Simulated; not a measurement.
# K4Ag2P2, a composed functional: a self-consistent calculation at fixed positions

Program: an electronic-structure code (development build), plane waves with its own PAW datasets. The cell is a known structure type with other elements put in, at an estimated volume. It was generated, and needn't be a real material.

## Input

Lengths are in Å, energies in eV and positions fractional. Keys for the starting density, mixing and convergence are left out.

```yaml
crystal:
  lattice:
    - [5.020752, 3.986785, 0.0]
    - [5.020752, -3.986785, 0.0]
    - [0.0, 0.0, -6.040291]
  atoms:
    - { symbol: K, position: [0.6822, 0.9744, 0.76] }
    - { symbol: K, position: [0.3178, 0.0256, 0.26] }
    - { symbol: K, position: [0.9744, 0.6822, 0.24] }
    - { symbol: K, position: [0.0256, 0.3178, 0.74] }
    - { symbol: Ag, position: [0.5023, 0.5023, 0.0] }
    - { symbol: Ag, position: [0.4977, 0.4977, 0.5] }
    - { symbol: P, position: [0.237, 0.763, 0.75] }
    - { symbol: P, position: [0.763, 0.237, 0.25] }
kpoints:
  mp_grid: { grid: [3, 3, 3], shift: [0.5, 0.5, 0.5] }
magnetization:
  spin_polarized: false
scf:
  occupations: { method: fermi_dirac, width: 0.0216 }
  lower_state_search: "off"
hamiltonian:
  pseudopotentials: { kind: paw }
  xc: { exchange: { slater: 0.28, rpw86: 0.72 }, correlation: pbe }
basis:
  ecutwfc: 420
```

## Result

- Free energy: -22784.0117 eV per cell, -2848.0015 eV per atom (its zero depends on the PAW datasets)
- Energy extrapolated to zero smearing: -22784.0117 eV per cell
- Valence electrons: 84
- k-points at the start of the run: 8
- Spin: not polarised

Electrons near each atom are the smooth valence density's integral over a sphere (radii in Å: K 1.40, Ag 1.40, P 1.39). The spheres may overlap, only waves up to 11 Å⁻¹ are summed, and the values aren't ionic charges.

| Atom | Electrons |
|---|---|
| K 1 | 7.83 |
| K 2 | 7.83 |
| K 3 | 7.83 |
| K 4 | 7.83 |
| Ag 5 | 18.02 |
| Ag 6 | 18.02 |
| P 7 | 4.29 |
| P 8 | 4.29 |

Long-wave Fourier components of the smooth valence density, as the integral over the cell of the density times exp(-iG·r), in electrons:

| h k l | d, Å | Re | Im |
|---|---|---|---|
| 0 1 0 | 6.244 | -25.0 | 0.00 |
| 1 0 0 | 6.244 | -25.0 | 0.00 |
| 1 1 0 | 5.021 | 24.5 | 0.00 |
| 0 1 1 | 4.341 | 3.24 | 1.32 |
| 0 1 -1 | 4.341 | -3.24 | 1.32 |
| 1 0 1 | 4.341 | -3.24 | 1.32 |
| 1 0 -1 | 4.341 | 3.24 | 1.32 |
| 1 -1 0 | 3.987 | 17.3 | 0.00 |
| 1 1 1 | 3.861 | 0.00 | 0.43 |
| 1 1 -1 | 3.861 | 0.00 | 0.43 |
| 1 -1 1 | 3.327 | -20.3 | 0.00 |
| 1 -1 -1 | 3.327 | 20.3 | 0.00 |
| 0 2 0 | 3.122 | 25.2 | 0.00 |
| 2 0 0 | 3.122 | 25.2 | 0.00 |

This state isn't known to be the ground state.
